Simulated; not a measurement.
# F2Ge2Hf2, r2SCAN: a self-consistent calculation at fixed positions

Program: an electronic-structure code (development build), plane waves with its own PAW datasets. The cell is a known structure type with other elements put in, then strained and with its atoms displaced. It was generated, and needn't be a real material.

## Input

Lengths are in Å, energies in eV and positions fractional. Keys for the starting density, mixing and convergence are left out.

```yaml
crystal:
  lattice:
    - [3.450349, 0.000259, 0.028098]
    - [0.000259, 3.435971, -0.024549]
    - [0.062441, -0.054554, 7.642535]
  atoms:
    - { symbol: F, position: [0.993398, 0.510148, 0.614805] }
    - { symbol: F, position: [0.464879, 0.971486, 0.386861] }
    - { symbol: Ge, position: [0.01433, 0.988322, 0.993558] }
    - { symbol: Ge, position: [0.523305, 0.509339, 0.9982] }
    - { symbol: Hf, position: [0.01786, 0.495801, 0.264365] }
    - { symbol: Hf, position: [0.501716, 0.996647, 0.718] }
kpoints:
  mp_grid: { grid: [5, 5, 3], shift: [0.0, 0.5, 0.0] }
magnetization:
  spin_polarized: false
scf:
  occupations: { method: fermi_dirac }
  lower_state_search: "off"
hamiltonian:
  pseudopotentials: { kind: paw }
  xc: r2scan
total_charge: -1
basis:
  ecutwfc: 500
```

## Result

- Free energy: -41675.4717 eV per cell, -6945.9119 eV per atom (its zero depends on the PAW datasets)
- Energy extrapolated to zero smearing: -41675.4002 eV per cell
- Valence electrons: 95
- k-points at the start of the run: 38
- Spin: not polarised

Electrons near each atom are the smooth valence density's integral over a sphere (radii in Å: F 0.96, Ge 1.40, Hf 1.40). The spheres may overlap, only waves up to 11 Å⁻¹ are summed, and the values aren't ionic charges.

| Atom | Electrons |
|---|---|
| F 1 | 6.73 |
| F 2 | 6.73 |
| Ge 3 | 13.81 |
| Ge 4 | 13.81 |
| Hf 5 | 24.23 |
| Hf 6 | 24.14 |

Long-wave Fourier components of the smooth valence density, as its integral over the cell times exp(-iG·r), in electrons:

| h k l | d, Å | Re | Im |
|---|---|---|---|
| 0 0 1 | 7.641 | 9.19 | 0.33 |
| 0 0 2 | 3.821 | -14.6 | -3.12 |
| 1 0 0 | 3.450 | 0.08 | -2.36 |
| 0 1 0 | 3.436 | -0.08 | 2.67 |
| 1 0 1 | 3.164 | -1.14 | -26.6 |
| 0 1 -1 | 3.150 | -1.50 | -28.3 |
| 1 0 -1 | 3.125 | 5.08 | 29.2 |
| 0 1 1 | 3.117 | -2.43 | 28.7 |
| 1 0 2 | 2.582 | 0.77 | 1.39 |
| 0 1 -2 | 2.573 | 1.46 | -0.13 |
| 0 0 3 | 2.547 | 35.3 | 3.41 |
| 1 0 -2 | 2.540 | -2.59 | 2.44 |
| 0 1 2 | 2.537 | 0.60 | 3.01 |
| 1 1 0 | 2.435 | -21.9 | -2.50 |

This state isn't known to be the ground state.
